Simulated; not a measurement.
# SrAsCu4, a composed functional: a self-consistent calculation at fixed positions

Program: an electronic-structure code (development build), plane waves with its own PAW datasets. The cell is a crystal's, with a point defect. It was generated, and needn't be a real material.

## Input

Lengths are in Å, energies in eV and positions fractional. Keys for the starting density, mixing and convergence are left out.

```yaml
crystal:
  lattice:
    - [2.040572, 3.533834, 0.004461]
    - [-2.027712, 3.526409, 0.012844]
    - [-0.019878, -2.334831, 7.532669]
  atoms:
    - { symbol: Sr, position: [0.984709, 0.933073, 0.979583] }
    - { symbol: As, position: [0.687076, 0.781831, 0.271041] }
    - { symbol: Cu, position: [0.188696, 0.200379, 0.443249] }
    - { symbol: Cu, position: [0.904495, 0.791002, 0.567868] }
    - { symbol: Cu, position: [0.433708, 0.441315, 0.316663] }
    - { symbol: Cu, position: [0.629003, 0.468902, 0.667699] }
kpoints:
  mp_grid: { grid: [5, 5, 3], shift: [0.5, 0.5, 0.5] }
magnetization:
  spin_polarized: false
scf:
  occupations: { method: cold, width: 0.1138 }
  lower_state_search: "off"
hamiltonian:
  pseudopotentials: { kind: paw }
  xc: { exchange: { rpbe: 0.2, rpw86: 0.8 }, correlation: vwn5 }
basis:
  ecutwfc: 420
```

## Result

- Free energy: -35263.1779 eV per cell, -5877.1963 eV per atom (its zero depends on the PAW datasets)
- Energy extrapolated to zero smearing: -35263.1775 eV per cell
- Valence electrons: 101
- k-points at the start of the run: 38
- Spin: not polarised

Electrons near each atom are the smooth valence density's integral over a sphere (radii in Å: Sr 1.40, As 1.40, Cu 1.40). The spheres may overlap, only waves up to 11 Å⁻¹ are summed, and the values aren't ionic charges.

| Atom | Electrons |
|---|---|
| Sr 1 | 8.07 |
| As 2 | 14.61 |
| Cu 3 | 18.94 |
| Cu 4 | 18.92 |
| Cu 5 | 19.05 |
| Cu 6 | 18.51 |

Long-wave Fourier components of the smooth valence density, as its integral over the cell times exp(-iG·r), in electrons:

| h k l | d, Å | Re | Im |
|---|---|---|---|
| 0 0 1 | 7.538 | -43.2 | -12.3 |
| 0 0 2 | 3.769 | -2.00 | 0.84 |
| 1 0 0 | 3.488 | -5.10 | 10.1 |
| 1 1 -1 | 3.485 | 5.48 | -15.5 |
| 0 1 0 | 3.481 | -13.9 | 4.75 |
| 1 1 0 | 3.374 | 0.38 | 7.05 |
| 1 0 -1 | 3.371 | 13.7 | -9.98 |
| 0 1 -1 | 3.355 | 13.1 | 6.27 |
| 0 1 1 | 2.996 | 5.54 | 2.90 |
| 1 0 1 | 2.993 | -14.2 | 12.7 |
| 1 1 -2 | 2.988 | -12.8 | 11.1 |
| 1 1 1 | 2.789 | 15.1 | 11.2 |
| 1 0 -2 | 2.785 | 7.78 | -7.81 |
| 0 1 -2 | 2.769 | 5.76 | -7.45 |

This state isn't known to be the ground state.
